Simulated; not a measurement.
# NH, LC-ωPBE: a self-consistent calculation at fixed positions

Program: an electronic-structure code (development build), plane waves with its own PAW datasets. The system is an isolated atom, molecule or cluster in a periodic box.

## Input

Lengths are in Å, energies in eV and positions fractional. Keys for the starting density, mixing and convergence are left out.

```yaml
crystal:
  lattice:
    - [8.517175, 0.0, 0.0]
    - [0.0, 8.517175, 0.0]
    - [0.0, 0.0, 8.517175]
  atoms:
    - { symbol: "N", position: [0.5, 0.5, 0.443594456], spin: 1.0 }
    - { symbol: H, position: [0.5, 0.5, 0.556405544], spin: 1.0 }
kpoints:
  mp_grid: { grid: [1, 1, 1], shift: [0, 0, 0] }
magnetization:
  spin_polarized: true
scf:
  occupations: { method: gaussian, width: 0.0478 }
hamiltonian:
  pseudopotentials: { kind: paw }
  xc: lc_wpbe
basis:
  ecutwfc: 420
```

## Result

- Free energy: -397.0081 eV per cell, -198.5040 eV per atom (its zero depends on the PAW datasets)
- Valence electrons: 6
- k-points at the start of the run: 1
- Spin: collinear
- Total spin moment of the cell: about 2.0 μB

Electrons near each atom are the smooth valence density's integral over a sphere (radii in Å: N 1.02, H 0.66). The spheres may overlap, only waves up to 11 Å⁻¹ are summed, and the values aren't ionic charges. The spin moments are the program's own, from other spheres that don't overlap.

| Atom | Electrons | Spin moment, μB |
|---|---|---|
| N 1 | 4.57 | 0.42 |
| H 2 | 1.09 | -0.01 |

Long-wave Fourier components of the smooth valence density, as its integral over the cell times exp(-iG·r), in electrons:

| h k l | d, Å | Re | Im |
|---|---|---|---|
| 0 0 1 | 8.517 | -5.27 | -1.52 |
| 0 1 0 | 8.517 | -5.66 | 0.00 |
| 1 0 0 | 8.517 | -5.66 | 0.00 |
| 0 1 1 | 6.023 | 4.98 | 1.42 |
| 0 1 -1 | 6.023 | 4.98 | -1.42 |
| 1 0 1 | 6.023 | 4.98 | 1.42 |
| 1 0 -1 | 6.023 | 4.98 | -1.42 |
| 1 1 0 | 6.023 | 5.35 | 0.00 |
| 1 -1 0 | 6.023 | 5.35 | 0.00 |
| 1 1 1 | 4.917 | -4.71 | -1.34 |
| 1 1 -1 | 4.917 | -4.71 | 1.34 |
| 1 -1 1 | 4.917 | -4.71 | -1.34 |
| 1 -1 -1 | 4.917 | -4.71 | 1.34 |
| 0 0 2 | 4.259 | 3.53 | 2.31 |

This state isn't known to be the ground state.
